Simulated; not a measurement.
# Th2Pb2, PBE: a self-consistent calculation at fixed positions

Program: an electronic-structure code (development build), plane waves with its own PAW datasets. The cell matches entry 2310898 of the Crystallography Open Database, at 1.050 times its volume per atom.

## Input

Lengths are in Å, energies in eV and positions fractional. Keys for the starting density, mixing and convergence are left out.

```yaml
crystal:
  lattice:
    - [-2.30958638, 2.30958638, 5.73610805]
    - [2.30958638, -2.30958638, 5.73610805]
    - [2.30958638, 2.30958638, -5.73610805]
  atoms:
    - { symbol: Th, position: [0.0, 0.0, 0.0] }
    - { symbol: Th, position: [0.75, 0.25, 0.5] }
    - { symbol: Pb, position: [0.5, 0.5, 0.0] }
    - { symbol: Pb, position: [0.25, 0.75, 0.5] }
kpoints:
  mp_grid: { grid: [4, 4, 6], shift: [0.0, 0.0, 0.0] }
magnetization:
  spin_polarized: false
scf:
  occupations: { method: fermi_dirac, width: 0.136 }
hamiltonian:
  pseudopotentials: { kind: paw }
  xc: pbe
basis:
  ecutwfc: 420
```

## Result

- Free energy: -50281.1694 eV per cell, -12570.2923 eV per atom (its zero depends on the PAW datasets)
- Energy extrapolated to zero smearing: -50281.0358 eV per cell
- Valence electrons: 52
- k-points at the start of the run: 34
- Spin: not polarised

Electrons near each atom are the smooth valence density's integral over a sphere (radii in Å: Th 1.40, Pb 1.40). The spheres may overlap, only waves up to 11 Å⁻¹ are summed, and the values aren't ionic charges.

| Atom | Electrons |
|---|---|
| Th 1 | 8.53 |
| Th 2 | 8.53 |
| Pb 3 | 12.18 |
| Pb 4 | 12.18 |

Long-wave Fourier components of the smooth valence density, as its integral over the cell times exp(-iG·r), in electrons:

| h k l | d, Å | Re | Im |
|---|---|---|---|
| 0 1 0 | 4.285 | -3.49 | 3.49 |
| 0 1 -1 | 4.285 | -3.49 | -3.49 |
| 1 0 0 | 4.285 | -3.49 | -3.49 |
| 1 0 -1 | 4.285 | -3.49 | 3.49 |
| 1 2 -2 | 2.946 | -3.81 | 3.81 |
| 1 2 -1 | 2.946 | -3.81 | -3.81 |
| 2 1 -2 | 2.946 | -3.81 | -3.81 |
| 2 1 -1 | 2.946 | -3.81 | 3.81 |
| 2 2 -2 | 2.868 | 21.2 | 0.00 |
| 0 2 -1 | 2.838 | 20.7 | 0.00 |
| 1 1 0 | 2.838 | 20.7 | 0.00 |
| 1 1 -2 | 2.838 | 20.7 | 0.00 |
| 2 0 -1 | 2.838 | 20.7 | 0.00 |
| 1 -1 1 | 2.310 | 14.4 | 0.00 |

This state isn't known to be the ground state.
